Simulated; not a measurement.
# Co3YbB2Ag5Cd5, PBE: a self-consistent calculation at fixed positions

Program: an electronic-structure code (development build), plane waves with its own PAW datasets. The cell is a stack of two films. It was generated, and needn't be a real material.

## Input

Lengths are in Å, energies in eV and positions fractional. Keys for the starting density, mixing and convergence are left out.

```yaml
crystal:
  lattice:
    - [3.36837, 0.021115, 0.04514]
    - [0.027649, 4.150149, 0.074307]
    - [0.277181, 0.34845, 20.034645]
  atoms:
    - { symbol: Co, position: [0.581215, 0.377668, 0.080686] }
    - { symbol: Co, position: [0.530157, 0.868819, 0.084342] }
    - { symbol: Co, position: [0.551788, 0.166741, 0.202724] }
    - { symbol: Yb, position: [0.061182, 0.6631, 0.208248] }
    - { symbol: B, position: [0.086134, 0.67877, 0.047816] }
    - { symbol: B, position: [0.124911, 0.137071, 0.131277] }
    - { symbol: Ag, position: [0.97168, 0.119533, 0.310175] }
    - { symbol: Ag, position: [0.067775, 0.188833, 0.45345] }
    - { symbol: Ag, position: [0.089996, 0.14124, 0.593142] }
    - { symbol: Ag, position: [0.126762, 0.215802, 0.73107] }
    - { symbol: Ag, position: [0.029303, 0.234907, 0.869301] }
    - { symbol: Cd, position: [0.504971, 0.754157, 0.36715] }
    - { symbol: Cd, position: [0.492081, 0.702956, 0.527392] }
    - { symbol: Cd, position: [0.539351, 0.702006, 0.664954] }
    - { symbol: Cd, position: [0.55997, 0.703297, 0.813969] }
    - { symbol: Cd, position: [0.52808, 0.653008, 0.945697] }
kpoints:
  mp_grid: { grid: [5, 4, 1], shift: [0.5, 0.5, 0.0] }
magnetization:
  spin_polarized: false
scf:
  occupations: { method: fermi_dirac }
  lower_state_search: "off"
hamiltonian:
  pseudopotentials: { kind: paw }
  xc: pbe
basis:
  ecutwfc: 420
```

## Result

- Free energy: -108706.3847 eV per cell, -6794.1490 eV per atom (its zero depends on the PAW datasets)
- Energy extrapolated to zero smearing: -108706.1656 eV per cell
- Valence electrons: 276
- k-points at the start of the run: 10
- Spin: not polarised

Electrons near each atom are the smooth valence density's integral over a sphere (radii in Å: Co 1.39, Yb 1.40, B 1.15, Ag 1.40, Cd 1.40). The spheres may overlap, only waves up to 11 Å⁻¹ are summed, and the values aren't ionic charges.

| Atom | Electrons |
|---|---|
| Co 1 | 17.44 |
| Co 2 | 17.72 |
| Co 3 | 16.94 |
| Yb 4 | 22.32 |
| B 5 | 2.82 |
| B 6 | 2.89 |
| Ag 7 | 18.29 |
| Ag 8 | 18.00 |
| Ag 9 | 18.11 |
| Ag 10 | 18.04 |
| Ag 11 | 18.06 |
| Cd 12 | 18.84 |
| Cd 13 | 18.78 |
| Cd 14 | 18.80 |
| Cd 15 | 18.80 |
| Cd 16 | 18.75 |

Long-wave Fourier components of the smooth valence density, as its integral over the cell times exp(-iG·r), in electrons:

| h k l | d, Å | Re | Im |
|---|---|---|---|
| 0 0 1 | 20.020 | -1.29 | -8.32 |
| 0 0 2 | 10.010 | -16.2 | -12.1 |
| 0 0 3 | 6.673 | -17.9 | 3.53 |
| 0 0 4 | 5.005 | -15.6 | -4.30 |
| 0 1 0 | 4.148 | 5.42 | 13.6 |
| 0 1 1 | 4.090 | -21.5 | -7.81 |
| 0 1 -1 | 4.034 | -21.4 | 17.5 |
| 0 0 5 | 4.004 | -7.83 | -7.75 |
| 0 1 2 | 3.880 | -7.05 | 9.10 |
| 0 1 -2 | 3.785 | -7.75 | 8.86 |
| 0 1 3 | 3.580 | 0.46 | 7.11 |
| 0 1 -3 | 3.469 | 11.8 | 13.0 |
| 1 0 0 | 3.367 | -28.9 | -7.06 |
| 0 0 6 | 3.337 | -7.27 | -27.6 |

This state isn't known to be the ground state.
